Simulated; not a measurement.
# Si3N6HfSr4, PBE: a self-consistent calculation at fixed positions

Program: an electronic-structure code (development build), plane waves with its own PAW datasets. The cell is a known structure type with other elements put in, then strained and with its atoms displaced. It was generated, and needn't be a real material.

## Input

Lengths are in Å, energies in eV and positions fractional. Keys for the starting density, mixing and convergence are left out.

```yaml
crystal:
  lattice:
    - [-3.952321, 3.927124, 3.958527]
    - [3.939764, -3.960043, 3.978889]
    - [4.061128, 4.06885, -3.991446]
  atoms:
    - { symbol: Si, position: [0.00634, 0.5099, 0.505556] }
    - { symbol: Si, position: [0.496834, 0.989656, 0.497613] }
    - { symbol: Si, position: [0.500795, 0.502948, 0.001293] }
    - { symbol: "N", position: [0.003279, 0.321233, 0.327254] }
    - { symbol: "N", position: [0.318989, 0.995416, 0.314002] }
    - { symbol: "N", position: [0.990116, 0.684785, 0.67577] }
    - { symbol: "N", position: [0.679285, 0.004459, 0.690083] }
    - { symbol: "N", position: [0.316774, 0.311323, 0.006214] }
    - { symbol: "N", position: [0.68926, 0.683184, 0.991188] }
    - { symbol: Hf, position: [0.996246, 0.993627, 0.998917] }
    - { symbol: Sr, position: [0.510836, 0.511022, 0.513604] }
    - { symbol: Sr, position: [0.5108, 0.003149, 0.004728] }
    - { symbol: Sr, position: [0.004527, 0.001917, 0.498255] }
    - { symbol: Sr, position: [0.009554, 0.500556, 0.001225] }
kpoints:
  mp_grid: { grid: [3, 3, 3], shift: [0.5, 0.5, 0.0] }
magnetization:
  spin_polarized: false
scf:
  occupations: { method: fermi_dirac }
  lower_state_search: "off"
hamiltonian:
  pseudopotentials: { kind: paw }
  xc: pbe
basis:
  ecutwfc: 420
```

## Result

- Free energy: -34111.7895 eV per cell, -2436.5564 eV per atom (its zero depends on the PAW datasets)
- Energy extrapolated to zero smearing: -34111.6929 eV per cell
- Valence electrons: 108
- k-points at the start of the run: 14
- Spin: not polarised

Electrons near each atom are the smooth valence density's integral over a sphere (radii in Å: Si 1.40, N 1.02, Hf 1.40, Sr 1.40). The spheres may overlap, only waves up to 11 Å⁻¹ are summed, and the values aren't ionic charges.

| Atom | Electrons |
|---|---|
| Si 1 | 6.34 |
| Si 2 | 6.29 |
| Si 3 | 5.85 |
| N 4 | 5.10 |
| N 5 | 5.09 |
| N 6 | 5.13 |
| N 7 | 5.12 |
| N 8 | 5.04 |
| N 9 | 5.07 |
| Hf 10 | 23.76 |
| Sr 11 | 8.05 |
| Sr 12 | 8.06 |
| Sr 13 | 8.04 |
| Sr 14 | 8.05 |

Long-wave Fourier components of the smooth valence density, as its integral over the cell times exp(-iG·r), in electrons:

| h k l | d, Å | Re | Im |
|---|---|---|---|
| 0 0 1 | 5.732 | 21.5 | 0.62 |
| 0 1 -1 | 5.655 | 22.2 | 0.73 |
| 1 0 -1 | 5.643 | 22.0 | 0.86 |
| 0 1 0 | 5.626 | 21.6 | 1.68 |
| 1 0 0 | 5.609 | 21.6 | 0.94 |
| 1 -1 0 | 5.579 | 21.4 | -0.05 |
| 1 -1 -1 | 3.999 | 12.6 | -0.88 |
| 1 -1 1 | 3.997 | 12.6 | 1.23 |
| 1 1 -1 | 3.969 | 12.0 | 2.77 |
| 0 1 -2 | 3.301 | 5.82 | -0.17 |
| 1 0 -2 | 3.299 | 7.69 | -0.96 |
| 0 1 1 | 3.283 | 6.41 | -0.27 |
| 1 0 1 | 3.279 | 4.93 | 0.24 |
| 1 1 -2 | 3.275 | 5.07 | 1.08 |

This state isn't known to be the ground state.
